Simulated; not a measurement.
# Na6Ni2O6, RPBE: a self-consistent calculation at fixed positions

Program: an electronic-structure code (development build), plane waves with its own PAW datasets. The cell is a known structure type with other elements put in, at an estimated volume. It was generated, and needn't be a real material.

## Input

Lengths are in Å, energies in eV and positions fractional. Keys for the starting density, mixing and convergence are left out.

```yaml
crystal:
  lattice:
    - [5.674657, 0.0, 0.0]
    - [0.484402, 5.808664, 0.0]
    - [0.079076, 2.704371, 5.671787]
  atoms:
    - { symbol: Na, position: [0.4366, 0.2585, 0.7445] }
    - { symbol: Na, position: [0.5634, 0.7415, 0.2555] }
    - { symbol: Ni, position: [0.359, 0.1907, 0.3115] }
    - { symbol: Ni, position: [0.641, 0.8093, 0.6885] }
    - { symbol: Na, position: [0.8556, 0.2345, 0.0237] }
    - { symbol: Na, position: [0.1444, 0.7655, 0.9763] }
    - { symbol: O, position: [0.3075, 0.923, 0.6242] }
    - { symbol: O, position: [0.6925, 0.077, 0.3758] }
    - { symbol: O, position: [0.2556, 0.47, 0.3429] }
    - { symbol: O, position: [0.7444, 0.53, 0.6571] }
    - { symbol: O, position: [0.246, 0.1008, 0.0995] }
    - { symbol: O, position: [0.754, 0.8992, 0.9005] }
    - { symbol: Na, position: [0.0629, 0.7683, 0.4444] }
    - { symbol: Na, position: [0.9371, 0.2317, 0.5556] }
kpoints:
  mp_grid: { grid: [3, 4, 3], shift: [0.5, 0.0, 0.5] }
magnetization:
  spin_polarized: false
scf:
  occupations: { method: fermi_dirac }
  lower_state_search: "off"
hamiltonian:
  pseudopotentials: { kind: paw }
  xc: rpbe
basis:
  ecutwfc: 420
```

## Result

- Free energy: -24039.0725 eV per cell, -1717.0766 eV per atom (its zero depends on the PAW datasets)
- Energy extrapolated to zero smearing: -24038.8016 eV per cell
- Valence electrons: 126
- k-points at the start of the run: 19
- Spin: not polarised

Electrons near each atom are the smooth valence density's integral over a sphere (radii in Å: Na 1.40, Ni 1.38, O 0.95). The spheres may overlap, only waves up to 11 Å⁻¹ are summed, and the values aren't ionic charges.

| Atom | Electrons |
|---|---|
| Na 1 | 8.40 |
| Na 2 | 8.40 |
| Ni 3 | 18.63 |
| Ni 4 | 18.63 |
| Na 5 | 8.48 |
| Na 6 | 8.48 |
| O 7 | 5.62 |
| O 8 | 5.62 |
| O 9 | 5.67 |
| O 10 | 5.67 |
| O 11 | 5.65 |
| O 12 | 5.65 |
| Na 13 | 8.46 |
| Na 14 | 8.46 |

Long-wave Fourier components of the smooth valence density, as its integral over the cell times exp(-iG·r), in electrons:

| h k l | d, Å | Re | Im |
|---|---|---|---|
| 0 0 1 | 5.672 | -17.2 | 0.00 |
| 1 0 0 | 5.653 | -14.9 | 0.00 |
| 0 1 0 | 5.243 | 22.2 | 0.00 |
| 0 1 1 | 5.095 | -16.3 | 0.00 |
| 1 0 -1 | 4.056 | 31.1 | 0.00 |
| 1 1 0 | 4.021 | -20.2 | 0.00 |
| 1 0 1 | 3.953 | -17.3 | 0.00 |
| 1 1 1 | 3.904 | 20.3 | 0.00 |
| 1 -1 0 | 3.689 | 7.21 | 0.00 |
| 1 -1 -1 | 3.676 | 2.47 | 0.00 |
| 0 1 -1 | 3.221 | 17.1 | 0.00 |
| 0 1 2 | 3.119 | 7.00 | 0.00 |
| 0 2 1 | 2.902 | -23.7 | 0.00 |
| 1 1 -1 | 2.883 | 3.09 | 0.00 |

This state isn't known to be the ground state.
